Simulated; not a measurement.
# Ca2Au4S8, r2SCAN: a self-consistent calculation at fixed positions

Program: an electronic-structure code (development build), plane waves with its own PAW datasets. The cell is a slab in vacuum. It was generated, and needn't be a real material.

## Input

Lengths are in Å, energies in eV and positions fractional. Keys for the starting density, mixing and convergence are left out.

```yaml
crystal:
  lattice:
    - [6.973369, 0.0, 0.0]
    - [3.661405, 6.630487, 0.0]
    - [0.0, 0.0, 22.17789085]
  atoms:
    - { symbol: Ca, position: [0.943556, 0.726077, 0.59532517] }
    - { symbol: Ca, position: [0.904112, 0.847008, 0.38326458] }
    - { symbol: Au, position: [0.255884, 0.062475, 0.61673542] }
    - { symbol: Au, position: [0.364641, 0.315044, 0.47678423] }
    - { symbol: Au, position: [0.391059, 0.773584, 0.49109596] }
    - { symbol: Au, position: [0.916713, 0.284524, 0.48325724] }
    - { symbol: S, position: [0.267098, 0.293606, 0.57291678] }
    - { symbol: S, position: [0.222163, 0.597659, 0.47956317] }
    - { symbol: S, position: [0.164747, 0.999193, 0.41615122] }
    - { symbol: S, position: [0.840359, 0.445331, 0.3914056] }
    - { symbol: S, position: [0.49473, 0.265292, 0.38610246] }
    - { symbol: S, position: [0.605159, 0.929949, 0.49177787] }
    - { symbol: S, position: [0.630249, 0.565581, 0.5434967] }
    - { symbol: S, position: [0.887378, 0.143887, 0.55889086] }
kpoints:
  mp_grid: { grid: [3, 3, 1], shift: [0.5, 0.5, 0.0] }
magnetization:
  spin_polarized: false
scf:
  occupations: { method: fermi_dirac }
  lower_state_search: "off"
hamiltonian:
  pseudopotentials: { kind: paw }
  xc: r2scan
efield:
  axis: 3
  dipole_correction: true
  amplitude: -0.231
basis:
  ecutwfc: 500
```

## Result

- Free energy: -63539.8272 eV per cell, -4538.5591 eV per atom (its zero depends on the PAW datasets)
- Energy extrapolated to zero smearing: -63539.6857 eV per cell
- Valence electrons: 144
- k-points at the start of the run: 5
- Spin: not polarised

Electrons near each atom are the smooth valence density's integral over a sphere (radii in Å: Ca 1.40, Au 1.40, S 1.32). The spheres may overlap, only waves up to 11 Å⁻¹ are summed, and the values aren't ionic charges.

| Atom | Electrons |
|---|---|
| Ca 1 | 8.24 |
| Ca 2 | 8.30 |
| Au 3 | 18.04 |
| Au 4 | 18.73 |
| Au 5 | 18.56 |
| Au 6 | 18.25 |
| S 7 | 5.86 |
| S 8 | 6.55 |
| S 9 | 5.35 |
| S 10 | 5.19 |
| S 11 | 5.35 |
| S 12 | 5.36 |
| S 13 | 5.76 |
| S 14 | 5.62 |

Long-wave Fourier components of the smooth valence density, as its integral over the cell times exp(-iG·r), in electrons:

| h k l | d, Å | Re | Im |
|---|---|---|---|
| 0 0 1 | 22.178 | -128 | 0.52 |
| 0 0 2 | 11.089 | 88.3 | 0.38 |
| 0 0 3 | 7.393 | -43.8 | -3.56 |
| 0 1 0 | 6.630 | 8.64 | -15.8 |
| 0 1 1 | 6.353 | -3.93 | 22.6 |
| 0 1 -1 | 6.353 | -4.77 | 6.04 |
| 1 1 0 | 6.238 | -3.48 | -17.8 |
| 1 0 0 | 6.104 | 1.11 | -24.1 |
| 1 1 1 | 6.005 | 11.8 | 9.01 |
| 1 1 -1 | 6.005 | -9.60 | 23.8 |
| 1 0 1 | 5.886 | 12.3 | 22.0 |
| 1 0 -1 | 5.886 | -9.63 | 20.5 |
| 0 1 2 | 5.691 | -5.47 | -22.5 |
| 0 1 -2 | 5.691 | -6.43 | 0.99 |

This state isn't known to be the ground state.
